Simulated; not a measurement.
# H4Y4C2, r2SCAN: a self-consistent calculation at fixed positions

Program: an electronic-structure code (development build), plane waves with its own PAW datasets. The cell is a slab in vacuum. It was generated, and needn't be a real material.

## Input

Lengths are in Å, energies in eV and positions fractional. Keys for the starting density, mixing and convergence are left out.

```yaml
crystal:
  lattice:
    - [3.623242, 0.0, 0.0]
    - [1.797123, -12.259333, 0.0]
    - [0.0, 0.0, 19.39094523]
  atoms:
    - { symbol: H, position: [0.526698, 0.954381, 0.48309196] }
    - { symbol: H, position: [0.761711, 0.489458, 0.56165108] }
    - { symbol: H, position: [0.841002, 0.347241, 0.47699175] }
    - { symbol: H, position: [0.053169, 0.875065, 0.55231171] }
    - { symbol: "Y", position: [0.377294, 0.241257, 0.43834893] }
    - { symbol: "Y", position: [0.598602, 0.776711, 0.51416109] }
    - { symbol: "Y", position: [0.7441, 0.521214, 0.44422153] }
    - { symbol: "Y", position: [0.983436, 0.051821, 0.52619222] }
    - { symbol: C, position: [0.167426, 0.652067, 0.48028357] }
    - { symbol: C, position: [0.402021, 0.181866, 0.55808024] }
kpoints:
  mp_grid: { grid: [5, 2, 1], shift: [0.0, 0.5, 0.0] }
magnetization:
  spin_polarized: false
scf:
  occupations: { method: fermi_dirac }
  lower_state_search: "off"
hamiltonian:
  pseudopotentials: { kind: paw }
  xc: r2scan
efield:
  axis: 3
  dipole_correction: true
basis:
  ecutwfc: 500
```

## Result

- Free energy: -15999.8008 eV per cell, -1599.9801 eV per atom (its zero depends on the PAW datasets)
- Energy extrapolated to zero smearing: -15999.6411 eV per cell
- Valence electrons: 56
- k-points at the start of the run: 5
- Spin: not polarised

Electrons near each atom are the smooth valence density's integral over a sphere (radii in Å: H 0.66, Y 1.40, C 1.06). The spheres may overlap, only waves up to 11 Å⁻¹ are summed, and the values aren't ionic charges.

| Atom | Electrons |
|---|---|
| H 1 | 0.67 |
| H 2 | 0.54 |
| H 3 | 0.64 |
| H 4 | 0.69 |
| Y 5 | 8.83 |
| Y 6 | 8.79 |
| Y 7 | 8.84 |
| Y 8 | 8.83 |
| C 9 | 3.51 |
| C 10 | 3.33 |

Long-wave Fourier components of the smooth valence density, as its integral over the cell times exp(-iG·r), in electrons:

| h k l | d, Å | Re | Im |
|---|---|---|---|
| 0 0 1 | 19.391 | -52.8 | -3.54 |
| 0 1 0 | 12.259 | 1.18 | -2.42 |
| 0 1 1 | 10.362 | -3.65 | 6.94 |
| 0 1 -1 | 10.362 | 0.59 | -3.99 |
| 0 0 2 | 9.695 | 44.2 | 5.84 |
| 0 1 2 | 7.605 | 6.07 | -8.89 |
| 0 1 -2 | 7.605 | -1.21 | 10.9 |
| 0 0 3 | 6.464 | -32.7 | -6.39 |
| 0 2 0 | 6.130 | -3.72 | -9.55 |
| 0 2 1 | 5.845 | 3.33 | 9.51 |
| 0 2 -1 | 5.845 | 3.66 | 8.47 |
| 0 1 3 | 5.718 | -7.85 | 8.54 |
| 0 1 -3 | 5.718 | 0.75 | -16.7 |
| 0 2 2 | 5.181 | -2.59 | -8.33 |

This state isn't known to be the ground state.
